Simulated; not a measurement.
# Ge2Au2Y2, r2SCAN: a self-consistent calculation at fixed positions

Program: an electronic-structure code (development build), plane waves with its own PAW datasets. The cell is strained, with displaced atoms. It was generated, and needn't be a real material.

## Input

Lengths are in Å, energies in eV and positions fractional. Keys for the starting density, mixing and convergence are left out.

```yaml
crystal:
  lattice:
    - [2.208854, 3.873884, -0.028745]
    - [-2.203534, 3.870813, -0.013172]
    - [-0.025808, -0.040108, 7.367145]
  atoms:
    - { symbol: Ge, position: [0.382596, 0.317614, 0.822455] }
    - { symbol: Ge, position: [0.648363, 0.727591, 0.319095] }
    - { symbol: Au, position: [0.371281, 0.385966, 0.260738] }
    - { symbol: Au, position: [0.700426, 0.610546, 0.750428] }
    - { symbol: "Y", position: [0.971419, 0.033706, 0.039147] }
    - { symbol: "Y", position: [0.017027, 0.019704, 0.532919] }
kpoints:
  mp_grid: { grid: [5, 5, 3], shift: [0.5, 0.0, 0.0] }
magnetization:
  spin_polarized: false
scf:
  occupations: { method: fermi_dirac }
  lower_state_search: "off"
hamiltonian:
  pseudopotentials: { kind: paw }
  xc: r2scan
basis:
  ecutwfc: 500
```

## Result

- Free energy: -42657.1208 eV per cell, -7109.5201 eV per atom (its zero depends on the PAW datasets)
- Energy extrapolated to zero smearing: -42657.1063 eV per cell
- Valence electrons: 88
- k-points at the start of the run: 38
- Spin: not polarised

Electrons near each atom are the smooth valence density's integral over a sphere (radii in Å: Ge 1.40, Au 1.40, Y 1.40). The spheres may overlap, only waves up to 11 Å⁻¹ are summed, and the values aren't ionic charges.

| Atom | Electrons |
|---|---|
| Ge 1 | 13.15 |
| Ge 2 | 13.17 |
| Au 3 | 18.09 |
| Au 4 | 18.07 |
| Y 5 | 8.86 |
| Y 6 | 8.85 |

Long-wave Fourier components of the smooth valence density, as the integral over the cell of the density times exp(-iG·r), in electrons:

| h k l | d, Å | Re | Im |
|---|---|---|---|
| 0 0 1 | 7.367 | -0.96 | -0.42 |
| 1 1 0 | 3.872 | -2.67 | 2.03 |
| 1 0 0 | 3.836 | -15.6 | 5.16 |
| 0 1 0 | 3.832 | -14.4 | -1.61 |
| 0 0 2 | 3.683 | -29.2 | 13.0 |
| 1 1 -1 | 3.443 | -8.08 | 9.68 |
| 1 0 -1 | 3.418 | 7.21 | -7.76 |
| 1 1 1 | 3.412 | 11.5 | 5.86 |
| 0 1 1 | 3.400 | 0.15 | -11.4 |
| 0 1 -1 | 3.398 | -1.71 | -5.53 |
| 1 0 1 | 3.386 | -7.78 | -0.82 |
| 1 1 -2 | 2.683 | 21.1 | 8.15 |
| 1 0 -2 | 2.672 | 25.4 | 11.2 |
| 0 1 2 | 2.656 | 26.6 | -10.8 |

This state isn't known to be the ground state.
